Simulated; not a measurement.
# Sb4Br4S4, a composed functional: a self-consistent calculation at fixed positions

Program: an electronic-structure code (development build), plane waves with its own PAW datasets. The cell is a slab in vacuum. It was generated, and needn't be a real material.

## Input

Lengths are in Å, energies in eV and positions fractional. Keys for the starting density, mixing and convergence are left out.

```yaml
crystal:
  lattice:
    - [3.909594, 0.0, 0.0]
    - [-0.284318, -9.759434, 0.0]
    - [0.0, 0.0, 23.81684166]
  atoms:
    - { symbol: Sb, position: [0.203946, 0.138581, 0.45081332] }
    - { symbol: Sb, position: [0.757057, 0.871127, 0.36355446] }
    - { symbol: Sb, position: [0.281434, 0.36135, 0.63725774] }
    - { symbol: Sb, position: [0.802635, 0.640623, 0.54215951] }
    - { symbol: Br, position: [0.211906, 0.836946, 0.59271717] }
    - { symbol: Br, position: [0.720115, 0.173467, 0.58018399] }
    - { symbol: Br, position: [0.215913, 0.670403, 0.41741287] }
    - { symbol: Br, position: [0.787202, 0.328351, 0.41101709] }
    - { symbol: S, position: [0.279832, 0.054551, 0.35689031] }
    - { symbol: S, position: [0.83368, 0.968318, 0.46647] }
    - { symbol: S, position: [0.28366, 0.462685, 0.52418155] }
    - { symbol: S, position: [0.717036, 0.548139, 0.64310969] }
kpoints:
  mp_grid: { grid: [5, 2, 1], shift: [0.5, 0.5, 0.0] }
magnetization:
  spin_polarized: false
scf:
  occupations: { method: fermi_dirac, width: 0.0166 }
  lower_state_search: "off"
hamiltonian:
  pseudopotentials: { kind: paw }
  xc: { exchange: { slater: 0.56, b88: 0.44 }, correlation: pbe }
efield:
  axis: 3
  dipole_correction: true
basis:
  ecutwfc: 420
```

## Result

- Free energy: -39881.9976 eV per cell, -3323.4998 eV per atom (its zero depends on the PAW datasets)
- Energy extrapolated to zero smearing: -39881.9976 eV per cell
- Valence electrons: 112
- k-points at the start of the run: 5
- Spin: not polarised

Electrons near each atom are the smooth valence density's integral over a sphere (radii in Å: Sb 1.40, Br 1.40, S 1.32). The spheres may overlap, only waves up to 11 Å⁻¹ are summed, and the values aren't ionic charges.

| Atom | Electrons |
|---|---|
| Sb 1 | 13.22 |
| Sb 2 | 12.85 |
| Sb 3 | 12.84 |
| Sb 4 | 12.88 |
| Br 5 | 5.99 |
| Br 6 | 5.95 |
| Br 7 | 5.95 |
| Br 8 | 6.02 |
| S 9 | 5.30 |
| S 10 | 5.39 |
| S 11 | 5.13 |
| S 12 | 5.23 |

Long-wave Fourier components of the smooth valence density, as its integral over the cell times exp(-iG·r), in electrons:

| h k l | d, Å | Re | Im |
|---|---|---|---|
| 0 0 1 | 23.817 | -90.5 | -0.86 |
| 0 0 2 | 11.908 | 40.4 | 1.65 |
| 0 1 0 | 9.759 | 0.95 | -1.08 |
| 0 1 1 | 9.031 | 6.06 | -21.8 |
| 0 1 -1 | 9.031 | -7.17 | 23.3 |
| 0 0 3 | 7.939 | 7.12 | -2.19 |
| 0 1 2 | 7.548 | -5.97 | 29.9 |
| 0 1 -2 | 7.548 | 5.11 | -29.7 |
| 0 1 3 | 6.159 | -3.02 | -20.4 |
| 0 1 -3 | 6.159 | 6.23 | 18.6 |
| 0 0 4 | 5.954 | -27.9 | 2.19 |
| 0 1 4 | 5.083 | 15.4 | 4.52 |
| 0 1 -4 | 5.083 | -20.5 | -1.84 |
| 0 2 0 | 4.880 | -2.66 | -1.02 |

This state isn't known to be the ground state.
